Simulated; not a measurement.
# Hf2Sn4, PBEsol: a self-consistent calculation at fixed positions

Program: an electronic-structure code (development build), plane waves with its own PAW datasets. The cell is a known structure type with other elements put in, at an estimated volume. It was generated, and needn't be a real material.

## Input

Lengths are in Å, energies in eV and positions fractional. Keys for the starting density, mixing and convergence are left out.

```yaml
crystal:
  lattice:
    - [4.153623, 0.0, 0.0]
    - [2.076811, -8.167028, 0.0]
    - [0.0, 0.0, -4.114867]
  atoms:
    - { symbol: Hf, position: [0.106, 0.788, 0.75] }
    - { symbol: Hf, position: [0.894, 0.212, 0.25] }
    - { symbol: Sn, position: [0.75, 0.5, 0.75] }
    - { symbol: Sn, position: [0.25, 0.5, 0.25] }
    - { symbol: Sn, position: [0.441, 0.118, 0.75] }
    - { symbol: Sn, position: [0.559, 0.882, 0.25] }
kpoints:
  mp_grid: { grid: [5, 3, 5], shift: [0.0, 0.5, 0.0] }
magnetization:
  spin_polarized: false
scf:
  occupations: { method: fermi_dirac }
  lower_state_search: "off"
hamiltonian:
  pseudopotentials: { kind: paw }
  xc: pbesol
basis:
  ecutwfc: 420
```

## Result

- Free energy: -54996.6911 eV per cell, -9166.1152 eV per atom (its zero depends on the PAW datasets)
- Energy extrapolated to zero smearing: -54996.6591 eV per cell
- Valence electrons: 108
- k-points at the start of the run: 24
- Spin: not polarised

Electrons near each atom are the smooth valence density's integral over a sphere (radii in Å: Hf 1.40, Sn 1.40). The spheres may overlap, only waves up to 11 Å⁻¹ are summed, and the values aren't ionic charges.

| Atom | Electrons |
|---|---|
| Hf 1 | 23.86 |
| Hf 2 | 23.86 |
| Sn 3 | 12.39 |
| Sn 4 | 12.39 |
| Sn 5 | 12.43 |
| Sn 6 | 12.43 |

Long-wave Fourier components of the smooth valence density, as the integral over the cell of the density times exp(-iG·r), in electrons:

| h k l | d, Å | Re | Im |
|---|---|---|---|
| 0 1 0 | 8.167 | 4.76 | 0.00 |
| 0 2 0 | 4.083 | -14.3 | 0.00 |
| 1 0 0 | 4.026 | 13.2 | 0.00 |
| 1 1 0 | 4.026 | 13.2 | 0.00 |
| 0 1 1 | 3.675 | -25.0 | 0.00 |
| 0 1 -1 | 3.675 | 25.0 | 0.00 |
| 1 -1 0 | 3.302 | -23.1 | 0.00 |
| 1 2 0 | 3.302 | -23.1 | 0.00 |
| 0 2 1 | 2.898 | 0.33 | 0.00 |
| 0 2 -1 | 2.898 | -0.33 | 0.00 |
| 1 0 1 | 2.877 | 10.7 | 0.00 |
| 1 0 -1 | 2.877 | -10.7 | 0.00 |
| 1 1 1 | 2.877 | -10.7 | 0.00 |
| 1 1 -1 | 2.877 | 10.7 | 0.00 |

This state isn't known to be the ground state.
